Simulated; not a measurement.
# Ba2Ti2O6, r2SCAN +U: a self-consistent calculation at fixed positions

Program: an electronic-structure code (development build), plane waves with its own PAW datasets. The cell matches entry 1513252 of the Crystallography Open Database, at 1.042 times its volume per atom.

## Input

Lengths are in Å, energies in eV and positions fractional. Keys for the starting density, mixing and convergence are left out.

```yaml
crystal:
  lattice:
    - [4.04553377, 0.0, 0.0]
    - [0.0, 8.09106754, 0.0]
    - [0.0, 0.0, 4.09693298]
  atoms:
    - { symbol: Ba, position: [0.0, 0.0, 0.0] }
    - { symbol: Ba, position: [0.0, 0.5, 0.0] }
    - { symbol: Ti, position: [0.5, 0.25, 0.476] }
    - { symbol: Ti, position: [0.5, 0.75, 0.476] }
    - { symbol: O, position: [0.5, 0.25, 0.043] }
    - { symbol: O, position: [0.5, 0.75, 0.043] }
    - { symbol: O, position: [0.0, 0.25, 0.533] }
    - { symbol: O, position: [0.0, 0.75, 0.533] }
    - { symbol: O, position: [0.5, 0.0, 0.533] }
    - { symbol: O, position: [0.5, 0.5, 0.533] }
kpoints:
  mp_grid: { grid: [5, 3, 5], shift: [0.5, 0.0, 0.5] }
magnetization:
  spin_polarized: true
scf:
  occupations: { method: fermi_dirac }
hamiltonian:
  pseudopotentials: { kind: paw }
  xc: r2scan
  hubbard:
    projectors: all-electron-ortho-atomic
    sites: [{ species: Ti, l: d, u_eff: 6.25 }]
basis:
  ecutwfc: 500
```

## Result

- Free energy: -20357.0544 eV per cell, -2035.7054 eV per atom (its zero depends on the PAW datasets)
- Energy extrapolated to zero smearing: -20357.0544 eV per cell
- Valence electrons: 80
- k-points at the start of the run: 18
- Spin: collinear, with every site's spin moment under 0.01 μB

Electrons near each atom are the smooth valence density's integral over a sphere (radii in Å: Ba 1.40, Ti 1.40, O 0.95). The spheres may overlap, only waves up to 11 Å⁻¹ are summed, and the values aren't ionic charges.

| Atom | Electrons |
|---|---|
| Ba 1 | 7.41 |
| Ba 2 | 7.41 |
| Ti 3 | 11.57 |
| Ti 4 | 11.57 |
| O 5 | 5.80 |
| O 6 | 5.80 |
| O 7 | 5.75 |
| O 8 | 5.75 |
| O 9 | 5.75 |
| O 10 | 5.75 |

Long-wave Fourier components of the smooth valence density, as its integral over the cell times exp(-iG·r), in electrons:

| h k l | d, Å | Re | Im |
|---|---|---|---|
| 0 0 1 | 4.097 | -16.7 | -1.10 |
| 0 2 0 | 4.045 | -16.8 | 0.00 |
| 1 0 0 | 4.045 | -16.8 | 0.00 |
| 0 2 1 | 2.879 | 11.2 | 4.51 |
| 0 2 -1 | 2.879 | 11.2 | -4.51 |
| 1 0 1 | 2.879 | 11.2 | 4.51 |
| 1 0 -1 | 2.879 | 11.2 | -4.51 |
| 1 2 0 | 2.861 | 10.9 | 0.00 |
| 1 -2 0 | 2.861 | 10.9 | 0.00 |
| 1 2 1 | 2.345 | 14.3 | -6.86 |
| 1 2 -1 | 2.345 | 14.3 | 6.86 |
| 1 -2 1 | 2.345 | 14.3 | -6.86 |
| 1 -2 -1 | 2.345 | 14.3 | 6.86 |
| 0 0 2 | 2.049 | 28.4 | -5.57 |

This state isn't known to be the ground state.
